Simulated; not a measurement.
# Tm2O8Cr2, PBE: a self-consistent calculation at fixed positions

Program: an electronic-structure code (development build), plane waves with its own PAW datasets. The cell is strained, with displaced atoms. It was generated, and needn't be a real material.

## Input

Lengths are in Å, energies in eV and positions fractional. Keys for the starting density, mixing and convergence are left out.

```yaml
crystal:
  lattice:
    - [-3.564595, 3.554709, 3.149371]
    - [3.531895, -3.538772, 3.094039]
    - [3.546929, 3.521106, -3.131241]
  atoms:
    - { symbol: Tm, position: [0.874006, 0.120723, 0.752822] }
    - { symbol: Tm, position: [0.116994, 0.877315, 0.251615] }
    - { symbol: O, position: [0.626332, 0.197118, 0.440675] }
    - { symbol: O, position: [0.199404, 0.259323, 0.564044] }
    - { symbol: O, position: [0.260134, 0.196914, 0.062119] }
    - { symbol: O, position: [0.190352, 0.640601, 0.935047] }
    - { symbol: O, position: [0.362366, 0.799401, 0.56201] }
    - { symbol: O, position: [0.809853, 0.370773, 0.059859] }
    - { symbol: O, position: [0.734104, 0.799234, 0.937415] }
    - { symbol: O, position: [0.804176, 0.738786, 0.437046] }
    - { symbol: Cr, position: [0.629809, 0.382728, 0.265748] }
    - { symbol: Cr, position: [0.369858, 0.617824, 0.745746] }
kpoints:
  mp_grid: { grid: [4, 4, 4], shift: [0.5, 0.5, 0.5] }
magnetization:
  spin_polarized: false
scf:
  occupations: { method: fermi_dirac }
  lower_state_search: "off"
hamiltonian:
  pseudopotentials: { kind: paw }
  xc: pbe
basis:
  ecutwfc: 420
```

## Result

- Free energy: -37127.0012 eV per cell, -3093.9168 eV per atom (its zero depends on the PAW datasets)
- Energy extrapolated to zero smearing: -37126.5756 eV per cell
- Valence electrons: 122
- k-points at the start of the run: 32
- Spin: not polarised

Electrons near each atom are the smooth valence density's integral over a sphere (radii in Å: Tm 1.40, O 0.95, Cr 1.40). The spheres may overlap, only waves up to 11 Å⁻¹ are summed, and the values aren't ionic charges.

| Atom | Electrons |
|---|---|
| Tm 1 | 20.98 |
| Tm 2 | 21.01 |
| O 3 | 5.70 |
| O 4 | 5.73 |
| O 5 | 5.67 |
| O 6 | 5.65 |
| O 7 | 5.68 |
| O 8 | 5.63 |
| O 9 | 5.69 |
| O 10 | 5.74 |
| Cr 11 | 15.61 |
| Cr 12 | 15.72 |

Long-wave Fourier components of the smooth valence density, as its integral over the cell times exp(-iG·r), in electrons:

| h k l | d, Å | Re | Im |
|---|---|---|---|
| 1 -1 0 | 5.017 | 1.88 | -0.69 |
| 0 0 1 | 4.992 | -1.24 | 0.34 |
| 1 0 -1 | 4.707 | 10.6 | 0.85 |
| 1 0 0 | 4.693 | 11.2 | 0.43 |
| 0 1 -1 | 4.670 | -9.27 | 0.24 |
| 0 1 0 | 4.658 | 9.63 | 0.51 |
| 1 -1 -1 | 3.539 | 59.6 | 2.33 |
| 1 -1 1 | 3.538 | -60.1 | 0.24 |
| 1 1 -1 | 3.122 | 0.04 | -0.99 |
| 2 -1 -1 | 2.841 | -1.82 | 0.76 |
| 2 -1 0 | 2.838 | 1.95 | -0.76 |
| 1 0 -2 | 2.827 | 1.83 | -0.04 |
| 0 1 -2 | 2.818 | -0.38 | 0.05 |
| 1 0 1 | 2.818 | 2.98 | -0.56 |

This state isn't known to be the ground state.
